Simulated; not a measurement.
# Hg2Bi4S7, PBE: a self-consistent calculation at fixed positions

Program: an electronic-structure code (development build), plane waves with its own PAW datasets. The cell is a crystal's, with a point defect. It was generated, and needn't be a real material.

## Input

Lengths are in Å, energies in eV and positions fractional. Keys for the starting density, mixing and convergence are left out.

```yaml
crystal:
  lattice:
    - [0.001881, 3.997365, -0.029587]
    - [7.106195, -1.995399, 0.028368]
    - [-0.48306, 2.088262, -12.06163]
  atoms:
    - { symbol: Hg, position: [0.099463, 0.002149, 0.979635] }
    - { symbol: Hg, position: [0.038428, 0.537264, 0.491393] }
    - { symbol: Bi, position: [0.226052, 0.140645, 0.643545] }
    - { symbol: Bi, position: [0.754637, 0.941737, 0.383154] }
    - { symbol: Bi, position: [0.339869, 0.56304, 0.857295] }
    - { symbol: Bi, position: [0.601686, 0.406549, 0.127135] }
    - { symbol: S, position: [0.705546, 0.325032, 0.937179] }
    - { symbol: S, position: [0.258115, 0.672426, 0.087199] }
    - { symbol: S, position: [0.959157, 0.822171, 0.826304] }
    - { symbol: S, position: [0.624593, 0.801577, 0.563806] }
    - { symbol: S, position: [0.376059, 0.147124, 0.440592] }
    - { symbol: S, position: [0.849626, 0.351099, 0.675977] }
    - { symbol: S, position: [0.141175, 0.630233, 0.339713] }
kpoints:
  mp_grid: { grid: [5, 3, 2], shift: [0.0, 0.0, 0.0] }
magnetization:
  spin_polarized: false
scf:
  occupations: { method: fermi_dirac }
  lower_state_search: "off"
hamiltonian:
  pseudopotentials: { kind: paw }
  xc: pbe
basis:
  ecutwfc: 420
```

## Result

- Free energy: -83525.6438 eV per cell, -6425.0495 eV per atom (its zero depends on the PAW datasets)
- Energy extrapolated to zero smearing: -83525.6133 eV per cell
- Valence electrons: 142
- k-points at the start of the run: 16
- Spin: not polarised

Electrons near each atom are the smooth valence density's integral over a sphere (radii in Å: Hg 1.40, Bi 1.40, S 1.32). The spheres may overlap, only waves up to 11 Å⁻¹ are summed, and the values aren't ionic charges.

| Atom | Electrons |
|---|---|
| Hg 1 | 18.63 |
| Hg 2 | 18.98 |
| Bi 3 | 12.86 |
| Bi 4 | 12.86 |
| Bi 5 | 12.67 |
| Bi 6 | 12.77 |
| S 7 | 5.43 |
| S 8 | 5.14 |
| S 9 | 5.40 |
| S 10 | 5.32 |
| S 11 | 5.51 |
| S 12 | 5.43 |
| S 13 | 5.87 |

Long-wave Fourier components of the smooth valence density, as its integral over the cell times exp(-iG·r), in electrons:

| h k l | d, Å | Re | Im |
|---|---|---|---|
| 0 0 1 | 12.045 | -4.06 | 8.66 |
| 0 1 0 | 7.101 | -6.26 | 1.58 |
| 0 1 -1 | 6.233 | -2.94 | -4.84 |
| 0 0 2 | 6.022 | 34.7 | 9.72 |
| 0 1 1 | 6.007 | 7.97 | -0.49 |
| 0 1 -2 | 4.691 | 24.6 | -4.10 |
| 0 1 2 | 4.500 | -15.6 | 9.70 |
| 0 0 3 | 4.015 | -0.27 | -4.88 |
| 1 -1 1 | 3.813 | 18.6 | -6.00 |
| 1 0 1 | 3.803 | 5.47 | -0.64 |
| 1 0 0 | 3.799 | 16.6 | -13.4 |
| 1 -1 0 | 3.783 | 5.83 | -7.44 |
| 0 1 -3 | 3.560 | 41.0 | -16.1 |
| 0 2 0 | 3.550 | 31.0 | -6.31 |

This state isn't known to be the ground state.
